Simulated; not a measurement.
# VTe, r2SCAN: a self-consistent calculation at fixed positions

Program: an electronic-structure code (development build), plane waves with its own PAW datasets. The cell is a known structure type with other elements put in, at an estimated volume. It was generated, and needn't be a real material.

## Input

Lengths are in Å, energies in eV and positions fractional. Keys for the starting density, mixing and convergence are left out.

```yaml
crystal:
  lattice:
    - [0.0, 2.92052871, 2.92052871]
    - [2.92052871, 0.0, 2.92052871]
    - [2.92052871, 2.92052871, 0.0]
  atoms:
    - { symbol: V, position: [0.0, 0.0, 0.0], spin: -2.45 }
    - { symbol: Te, position: [0.5, 0.5, 0.5] }
kpoints:
  mp_grid: { grid: [5, 5, 5], shift: [0.0, 0.0, 0.0] }
magnetization:
  spin_polarized: true
scf:
  occupations: { method: fermi_dirac, width: 0.0383 }
hamiltonian:
  pseudopotentials: { kind: paw }
  xc: r2scan
basis:
  ecutwfc: 500
```

## Result

- Free energy: -9912.8068 eV per cell, -4956.4034 eV per atom (its zero depends on the PAW datasets)
- Valence electrons: 29
- Spin: collinear
- Total spin moment of the cell: about -3.0 μB

Electrons near each atom are the smooth valence density's integral over a sphere (radii in Å: V 1.40, Te 1.40). The spheres may overlap, only waves up to 11 Å⁻¹ are summed, and the values aren't ionic charges. The spin moments are the program's own, from other spheres that don't overlap.

| Atom | Electrons | Spin moment, μB |
|---|---|---|
| V 1 | 11.75 | -2.73 |
| Te 2 | 14.27 | 0.05 |

Long-wave Fourier components of the smooth valence density, as the integral over the cell of the density times exp(-iG·r), in electrons:

| h k l | d, Å | Re | Im |
|---|---|---|---|
| 0 1 0 | 3.372 | -1.37 | 0.00 |
| 1 0 0 | 3.372 | -1.37 | 0.00 |
| 0 0 1 | 3.372 | -1.37 | 0.00 |
| 1 1 1 | 3.372 | -1.37 | 0.00 |
| 0 1 1 | 2.921 | 17.4 | 0.00 |
| 1 0 1 | 2.921 | 17.4 | 0.00 |
| 1 1 0 | 2.921 | 17.4 | 0.00 |
| 0 1 -1 | 2.065 | 12.3 | 0.00 |
| 1 0 -1 | 2.065 | 12.3 | 0.00 |
| 1 1 2 | 2.065 | 12.3 | 0.00 |
| 1 2 1 | 2.065 | 12.3 | 0.00 |
| 1 -1 0 | 2.065 | 12.3 | 0.00 |
| 2 1 1 | 2.065 | 12.3 | 0.00 |
| 0 2 1 | 1.761 | 0.03 | 0.00 |

This state isn't known to be the ground state.
